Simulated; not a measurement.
# Ga2GeMn3Zn3, a composed functional: a self-consistent calculation at fixed positions

Program: an electronic-structure code (development build), plane waves with its own PAW datasets. The cell is a slab in vacuum. It was generated, and needn't be a real material.

## Input

Lengths are in Å, energies in eV and positions fractional. Keys for the starting density, mixing and convergence are left out.

```yaml
crystal:
  lattice:
    - [6.51738, 0.0, 0.0]
    - [-3.223534, 5.373832, 0.0]
    - [0.0, 0.0, 19.25744504]
  atoms:
    - { symbol: Ga, position: [0.335826, 0.680304, 0.45678515] }
    - { symbol: Ga, position: [0.652098, 0.342059, 0.44138773] }
    - { symbol: Ge, position: [0.978023, 0.963775, 0.55031071] }
    - { symbol: Mn, position: [0.246397, 0.985688, 0.44752264] }
    - { symbol: Mn, position: [0.721588, 0.73705, 0.45858511] }
    - { symbol: Mn, position: [0.015175, 0.274363, 0.44239944] }
    - { symbol: Zn, position: [0.540957, 0.945234, 0.55478235] }
    - { symbol: Zn, position: [0.425752, 0.419376, 0.55486175] }
    - { symbol: Zn, position: [0.953051, 0.546941, 0.55861227] }
kpoints:
  mp_grid: { grid: [3, 4, 1], shift: [0.0, 0.5, 0.0] }
magnetization:
  spin_polarized: false
scf:
  occupations: { method: fermi_dirac }
  lower_state_search: "off"
hamiltonian:
  pseudopotentials: { kind: paw }
  xc: { exchange: { rpbe: 0.79, pbe: 0.21 }, correlation: pbe }
efield:
  axis: 3
  dipole_correction: true
  amplitude: 0.26
basis:
  ecutwfc: 420
```

## Result

- Free energy: -33541.6073 eV per cell, -3726.8453 eV per atom (its zero depends on the PAW datasets)
- Energy extrapolated to zero smearing: -33541.2671 eV per cell
- Valence electrons: 121
- k-points at the start of the run: 6
- Spin: not polarised

Electrons near each atom are the smooth valence density's integral over a sphere (radii in Å: Ga 1.40, Ge 1.40, Mn 1.40, Zn 1.40). The spheres may overlap, only waves up to 11 Å⁻¹ are summed, and the values aren't ionic charges.

| Atom | Electrons |
|---|---|
| Ga 1 | 12.41 |
| Ga 2 | 12.10 |
| Ge 3 | 12.92 |
| Mn 4 | 14.33 |
| Mn 5 | 14.52 |
| Mn 6 | 14.16 |
| Zn 7 | 11.01 |
| Zn 8 | 10.94 |
| Zn 9 | 10.98 |

Long-wave Fourier components of the smooth valence density, as its integral over the cell times exp(-iG·r), in electrons:

| h k l | d, Å | Re | Im |
|---|---|---|---|
| 0 0 1 | 19.257 | -113 | -5.46 |
| 0 0 2 | 9.629 | 91.5 | 10.2 |
| 0 0 3 | 6.419 | -60.6 | -13.6 |
| 1 0 0 | 5.589 | 1.34 | 0.77 |
| 1 -1 0 | 5.557 | 6.27 | -1.32 |
| 0 1 0 | 5.374 | 1.59 | 6.41 |
| 1 0 1 | 5.367 | -2.62 | 0.00 |
| 1 0 -1 | 5.367 | 0.53 | -1.36 |
| 1 -1 1 | 5.339 | -6.21 | 2.70 |
| 1 -1 -1 | 5.339 | -6.28 | -0.70 |
| 0 1 1 | 5.176 | -4.53 | -6.04 |
| 0 1 -1 | 5.176 | 1.23 | -7.32 |
| 1 0 2 | 4.834 | 3.17 | -0.87 |
| 1 0 -2 | 4.834 | -2.66 | 1.76 |

This state isn't known to be the ground state.
